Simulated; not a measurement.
# Zn2V4N8, r2SCAN: a self-consistent calculation at fixed positions

Program: an electronic-structure code (development build), plane waves with its own PAW datasets. The cell is a known structure type with other elements put in, at an estimated volume. It was generated, and needn't be a real material.

## Input

Lengths are in Å, energies in eV and positions fractional. Keys for the starting density, mixing and convergence are left out.

```yaml
crystal:
  lattice:
    - [0.0, 4.04670567, 4.04670567]
    - [4.04670567, 0.0, 4.04670567]
    - [4.04670567, 4.04670567, 0.0]
  atoms:
    - { symbol: Zn, position: [0.125, 0.125, 0.125] }
    - { symbol: Zn, position: [0.875, 0.875, 0.875] }
    - { symbol: V, position: [0.5, 0.5, 0.5] }
    - { symbol: V, position: [0.0, 0.5, 0.5] }
    - { symbol: V, position: [0.5, 0.5, 0.0] }
    - { symbol: V, position: [0.5, 0.0, 0.5] }
    - { symbol: "N", position: [0.2639, 0.2639, 0.2639] }
    - { symbol: "N", position: [0.2917, 0.7361, 0.7361] }
    - { symbol: "N", position: [0.2639, 0.2639, 0.7083] }
    - { symbol: "N", position: [0.7361, 0.2917, 0.7361] }
    - { symbol: "N", position: [0.7083, 0.2639, 0.2639] }
    - { symbol: "N", position: [0.7361, 0.7361, 0.7361] }
    - { symbol: "N", position: [0.2639, 0.7083, 0.2639] }
    - { symbol: "N", position: [0.7361, 0.7361, 0.2917] }
kpoints:
  mp_grid: { grid: [4, 4, 4], shift: [0.0, 0.0, 0.0] }
magnetization:
  spin_polarized: false
scf:
  occupations: { method: fermi_dirac, width: 0.0889 }
  lower_state_search: "off"
hamiltonian:
  pseudopotentials: { kind: paw }
  xc: r2scan
basis:
  ecutwfc: 500
```

## Result

- Free energy: -21406.2361 eV per cell, -1529.0169 eV per atom (its zero depends on the PAW datasets)
- Energy extrapolated to zero smearing: -21406.2249 eV per cell
- Valence electrons: 116
- k-points at the start of the run: 8
- Spin: not polarised

Electrons near each atom are the smooth valence density's integral over a sphere (radii in Å: Zn 1.40, V 1.40, N 1.02). The spheres may overlap, only waves up to 11 Å⁻¹ are summed, and the values aren't ionic charges.

| Atom | Electrons |
|---|---|
| Zn 1 | 12.08 |
| Zn 2 | 12.08 |
| V 3 | 13.81 |
| V 4 | 13.81 |
| V 5 | 13.81 |
| V 6 | 13.81 |
| N 7 | 5.11 |
| N 8 | 5.11 |
| N 9 | 5.11 |
| N 10 | 5.11 |
| N 11 | 5.11 |
| N 12 | 5.11 |
| N 13 | 5.11 |
| N 14 | 5.11 |

Long-wave Fourier components of the smooth valence density, as its integral over the cell times exp(-iG·r), in electrons:

| h k l | d, Å | Re | Im |
|---|---|---|---|
| 0 0 1 | 4.673 | -11.1 | 0.00 |
| 0 1 0 | 4.673 | -11.1 | 0.00 |
| 1 0 0 | 4.673 | -11.1 | 0.00 |
| 1 1 1 | 4.673 | 11.1 | 0.00 |
| 0 1 -1 | 2.861 | 17.1 | 0.00 |
| 1 0 -1 | 2.861 | 17.1 | 0.00 |
| 1 1 2 | 2.861 | -17.1 | 0.00 |
| 1 2 1 | 2.861 | -17.1 | 0.00 |
| 1 -1 0 | 2.861 | 17.1 | 0.00 |
| 2 1 1 | 2.861 | -17.1 | 0.00 |
| 0 1 2 | 2.440 | -23.4 | 0.00 |
| 0 2 1 | 2.440 | -23.4 | 0.00 |
| 1 0 2 | 2.440 | -23.4 | 0.00 |
| 1 1 -1 | 2.440 | 23.4 | 0.00 |

This state isn't known to be the ground state.
